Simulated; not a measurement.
# Pt5Lu, r2SCAN: a self-consistent calculation at fixed positions

Program: an electronic-structure code (development build), plane waves with its own PAW datasets. The cell is a known structure type with other elements put in, then strained and with its atoms displaced. It was generated, and needn't be a real material.

## Input

Lengths are in Å, energies in eV and positions fractional. Keys for the starting density, mixing and convergence are left out.

```yaml
crystal:
  lattice:
    - [5.394429, 0.028489, 0.010495]
    - [-2.672543, 4.649797, -0.001654]
    - [0.008486, 0.003355, 4.405047]
  atoms:
    - { symbol: Pt, position: [0.498653, 0.96511, 0.459704] }
    - { symbol: Pt, position: [0.540625, 0.532257, 0.548862] }
    - { symbol: Pt, position: [0.978708, 0.458356, 0.545407] }
    - { symbol: Pt, position: [0.365589, 0.689555, 0.051686] }
    - { symbol: Pt, position: [0.662604, 0.324459, 0.03115] }
    - { symbol: Lu, position: [0.986393, 0.999373, 0.985986] }
kpoints:
  mp_grid: { grid: [4, 4, 4], shift: [0.0, 0.0, 0.0] }
magnetization:
  spin_polarized: false
scf:
  occupations: { method: fermi_dirac }
  lower_state_search: "off"
hamiltonian:
  pseudopotentials: { kind: paw }
  xc: r2scan
basis:
  ecutwfc: 500
```

## Result

- Free energy: -77429.4511 eV per cell, -12904.9085 eV per atom (its zero depends on the PAW datasets)
- Energy extrapolated to zero smearing: -77429.3761 eV per cell
- Valence electrons: 115
- k-points at the start of the run: 36
- Spin: not polarised

Electrons near each atom are the smooth valence density's integral over a sphere (radii in Å: Pt 1.40, Lu 1.40). The spheres may overlap, only waves up to 11 Å⁻¹ are summed, and the values aren't ionic charges.

| Atom | Electrons |
|---|---|
| Pt 1 | 17.49 |
| Pt 2 | 17.21 |
| Pt 3 | 17.10 |
| Pt 4 | 17.36 |
| Pt 5 | 17.16 |
| Lu 6 | 22.63 |

Long-wave Fourier components of the smooth valence density, as its integral over the cell times exp(-iG·r), in electrons:

| h k l | d, Å | Re | Im |
|---|---|---|---|
| 1 0 0 | 4.691 | -10.6 | 8.81 |
| 0 1 0 | 4.664 | -5.19 | 2.90 |
| 1 -1 0 | 4.648 | -7.42 | 6.44 |
| 0 0 1 | 4.405 | 6.94 | -0.71 |
| 1 0 1 | 3.218 | 12.9 | 6.81 |
| 0 1 1 | 3.205 | 21.2 | -7.08 |
| 1 0 -1 | 3.205 | 17.5 | -9.07 |
| 1 -1 1 | 3.201 | 19.3 | 5.92 |
| 0 1 -1 | 3.200 | 16.9 | 3.75 |
| 1 -1 -1 | 3.193 | 16.0 | -9.04 |
| 1 1 0 | 2.706 | 24.9 | -11.4 |
| 2 -1 0 | 2.697 | 25.2 | 1.08 |
| 1 -2 0 | 2.682 | 25.6 | 0.17 |
| 2 0 0 | 2.346 | 32.7 | 1.68 |

This state isn't known to be the ground state.
